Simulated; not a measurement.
# LuO2, revPBE: a self-consistent calculation at fixed positions

Program: an electronic-structure code (development build), plane waves with its own PAW datasets. The system is an isolated atom, molecule or cluster in a periodic box.

## Input

Lengths are in Å, energies in eV and positions fractional. Keys for the starting density, mixing and convergence are left out.

```yaml
crystal:
  lattice:
    - [9.28788, 0.0, 0.0]
    - [0.0, 10.683597, 0.0]
    - [0.0, 0.0, 8.906155]
  atoms:
    - { symbol: Lu, position: [0.39715139, 0.52885083, 0.585826388] }
    - { symbol: O, position: [0.405402553, 0.345267083, 0.414173612] }
    - { symbol: O, position: [0.60284861, 0.654732917, 0.543589412] }
kpoints:
  mp_grid: { grid: [1, 1, 1], shift: [0.0, 0.0, 0.0] }
magnetization:
  spin_polarized: false
scf:
  occupations: { method: gaussian, width: 0.0586 }
  lower_state_search: "off"
hamiltonian:
  pseudopotentials: { kind: paw }
  xc: revpbe
total_charge: 1
basis:
  ecutwfc: 420
```

## Result

- Free energy: -15865.9737 eV per cell, -5288.6579 eV per atom (its zero depends on the PAW datasets)
- Energy extrapolated to zero smearing: -15865.9372 eV per cell
- Valence electrons: 36
- k-points at the start of the run: 1
- Spin: not polarised

Electrons near each atom are the smooth valence density's integral over a sphere (radii in Å: Lu 1.40, O 0.95). The spheres may overlap, only waves up to 11 Å⁻¹ are summed, and the values aren't ionic charges.

| Atom | Electrons |
|---|---|
| Lu 1 | 22.47 |
| O 2 | 5.19 |
| O 3 | 5.23 |

Long-wave Fourier components of the smooth valence density, as its integral over the cell times exp(-iG·r), in electrons:

| h k l | d, Å | Re | Im |
|---|---|---|---|
| 0 1 0 | 10.684 | -29.3 | 4.10 |
| 1 0 0 | 9.288 | -27.9 | -13.2 |
| 0 0 1 | 8.906 | -30.4 | 10.0 |
| 1 1 0 | 7.009 | 19.4 | 9.68 |
| 1 -1 0 | 7.009 | 26.0 | 15.9 |
| 0 1 1 | 6.841 | 18.7 | -14.0 |
| 0 1 -1 | 6.841 | 30.4 | 6.30 |
| 1 0 1 | 6.428 | 27.6 | 2.94 |
| 1 0 -1 | 6.428 | 19.6 | 18.3 |
| 1 1 1 | 5.508 | -16.4 | 2.07 |
| 1 1 -1 | 5.508 | -15.7 | -17.1 |
| 1 -1 1 | 5.508 | -31.6 | -7.24 |
| 1 -1 -1 | 5.508 | -12.6 | -19.4 |
| 0 2 0 | 5.342 | 15.6 | -7.43 |

This state isn't known to be the ground state.
